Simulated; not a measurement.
# GaMn3N, a composed functional: a self-consistent calculation at fixed positions

Program: an electronic-structure code (development build), plane waves with its own PAW datasets. The cell is strained, with displaced atoms. It was generated, and needn't be a real material.

## Input

Lengths are in Å, energies in eV and positions fractional. Keys for the starting density, mixing and convergence are left out.

```yaml
crystal:
  lattice:
    - [3.940965, -0.019026, 0.031886]
    - [-0.019026, 3.983906, 0.080091]
    - [0.031886, 0.080091, 4.098428]
  atoms:
    - { symbol: Ga, position: [0.98809, 0.042569, 0.968809], spin: 0.0 }
    - { symbol: Mn, position: [0.962525, 0.47525, 0.5546], spin: 4.5 }
    - { symbol: Mn, position: [0.509784, 0.982464, 0.511488], spin: 4.5 }
    - { symbol: Mn, position: [0.514742, 0.549934, 0.065449], spin: 4.5 }
    - { symbol: "N", position: [0.485014, 0.488967, 0.473076], spin: 0.0 }
kpoints:
  mp_grid: { grid: [5, 5, 5], shift: [0, 0, 0] }
magnetization:
  spin_polarized: true
scf:
  occupations: { method: fermi_dirac }
hamiltonian:
  pseudopotentials: { kind: paw }
  xc:
    exchange: pbe
    correlation: pbe
    exx: [{ coeff: 0.223, omega: 0.953 }, { coeff: 0.093 }]
basis:
  ecutwfc: 420
```

## Result

- Free energy: -15861.5813 eV per cell, -3172.3163 eV per atom (its zero depends on the PAW datasets)
- Energy extrapolated to zero smearing: -15861.5508 eV per cell
- Valence electrons: 63
- k-points at the start of the run: 63
- Spin: collinear
- Total spin moment of the cell: about 3.7 μB

Electrons near each atom are the smooth valence density's integral over a sphere (radii in Å: Ga 1.40, Mn 1.40, N 1.02). The spheres may overlap, only waves up to 11 Å⁻¹ are summed, and the values aren't ionic charges. The spin moments are the program's own, from other spheres that don't overlap.

| Atom | Electrons | Spin moment, μB |
|---|---|---|
| Ga 1 | 12.17 | -0.04 |
| Mn 2 | 14.77 | 3.15 |
| Mn 3 | 14.68 | 3.27 |
| Mn 4 | 15.07 | -2.78 |
| N 5 | 5.29 | -0.03 |

Long-wave Fourier components of the smooth valence density, as the integral over the cell of the density times exp(-iG·r), in electrons:

| h k l | d, Å | Re | Im |
|---|---|---|---|
| 0 0 1 | 4.096 | -6.00 | 1.47 |
| 0 1 0 | 3.981 | -5.25 | 0.12 |
| 1 0 0 | 3.940 | -5.77 | 5.05 |
| 0 1 1 | 2.913 | 4.41 | 4.67 |
| 1 0 1 | 2.863 | 2.84 | 7.89 |
| 1 0 -1 | 2.817 | 4.11 | -9.83 |
| 1 -1 0 | 2.815 | 1.43 | 6.15 |
| 0 1 -1 | 2.800 | 0.04 | -2.27 |
| 1 1 0 | 2.787 | 1.75 | -9.37 |
| 1 1 1 | 2.347 | 28.6 | -7.00 |
| 1 -1 -1 | 2.338 | 28.5 | 9.37 |
| 1 -1 1 | 2.302 | 28.9 | -2.52 |
| 1 1 -1 | 2.263 | 27.5 | 3.88 |
| 0 0 2 | 2.048 | 27.3 | -8.18 |

This state isn't known to be the ground state.
